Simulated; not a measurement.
# Re2, HSE06: a self-consistent calculation at fixed positions

Program: an electronic-structure code (development build), plane waves with its own PAW datasets. The cell is a known structure type with other elements put in, at an estimated volume. It was generated, and needn't be a real material.

## Input

Lengths are in Å, energies in eV and positions fractional. Keys for the starting density, mixing and convergence are left out.

```yaml
crystal:
  lattice:
    - [1.372083, 2.376516, 0.0]
    - [-1.372083, 2.376516, 0.0]
    - [0.0, 0.0, 4.303051]
  atoms:
    - { symbol: Re, position: [0.33333, 0.33334, 0.75], spin: 2.0 }
    - { symbol: Re, position: [0.66666, 0.66667, 0.25], spin: 2.0 }
kpoints:
  mp_grid: { grid: [5, 5, 3], shift: [0, 0, 0] }
magnetization:
  spin_polarized: true
scf:
  occupations: { method: cold, width: 0.0286 }
hamiltonian:
  pseudopotentials: { kind: paw }
  xc: hse06
basis:
  ecutwfc: 420
```

## Result

The hybrid ran on the mesh above. Its free energy and density were then corrected to a 7×7×4 mesh, by adding the change that a PBE run showed between the two meshes.

- Free energy: -21738.1243 eV per cell, -10869.0621 eV per atom (its zero depends on the PAW datasets)
- Valence electrons: 30
- Spin: collinear
- Total spin moment of the cell: about 0.1 μB

Electrons near each atom are the smooth valence density's integral over a sphere (radii in Å: Re 1.40). The spheres may overlap, only waves up to 11 Å⁻¹ are summed, and the values aren't ionic charges. The spin moments are the program's own, from other spheres that don't overlap.

| Atom | Electrons | Spin moment, μB |
|---|---|---|
| Re 1 | 14.15 | 0.02 |
| Re 2 | 14.15 | 0.02 |

Long-wave Fourier components of the smooth valence density, as its integral over the cell times exp(-iG·r), in electrons:

| h k l | d, Å | Re | Im |
|---|---|---|---|
| 1 1 0 | 2.377 | -6.05 | 0.00 |
| 0 1 0 | 2.377 | -6.05 | 0.00 |
| 1 0 0 | 2.377 | -6.05 | 0.00 |
| 0 0 2 | 2.151 | -10.2 | 0.00 |
| 0 1 1 | 2.080 | 8.36 | 0.00 |
| 0 1 -1 | 2.080 | -8.36 | 0.00 |
| 1 0 1 | 2.080 | 8.36 | 0.00 |
| 1 0 -1 | 2.080 | -8.36 | 0.00 |
| 1 1 1 | 2.080 | -8.36 | 0.00 |
| 1 1 -1 | 2.080 | 8.36 | 0.00 |
| 0 1 2 | 1.595 | 2.68 | 0.00 |
| 0 1 -2 | 1.595 | 2.68 | 0.00 |
| 1 0 2 | 1.595 | 2.68 | 0.00 |
| 1 0 -2 | 1.595 | 2.68 | 0.00 |

This state isn't known to be the ground state.
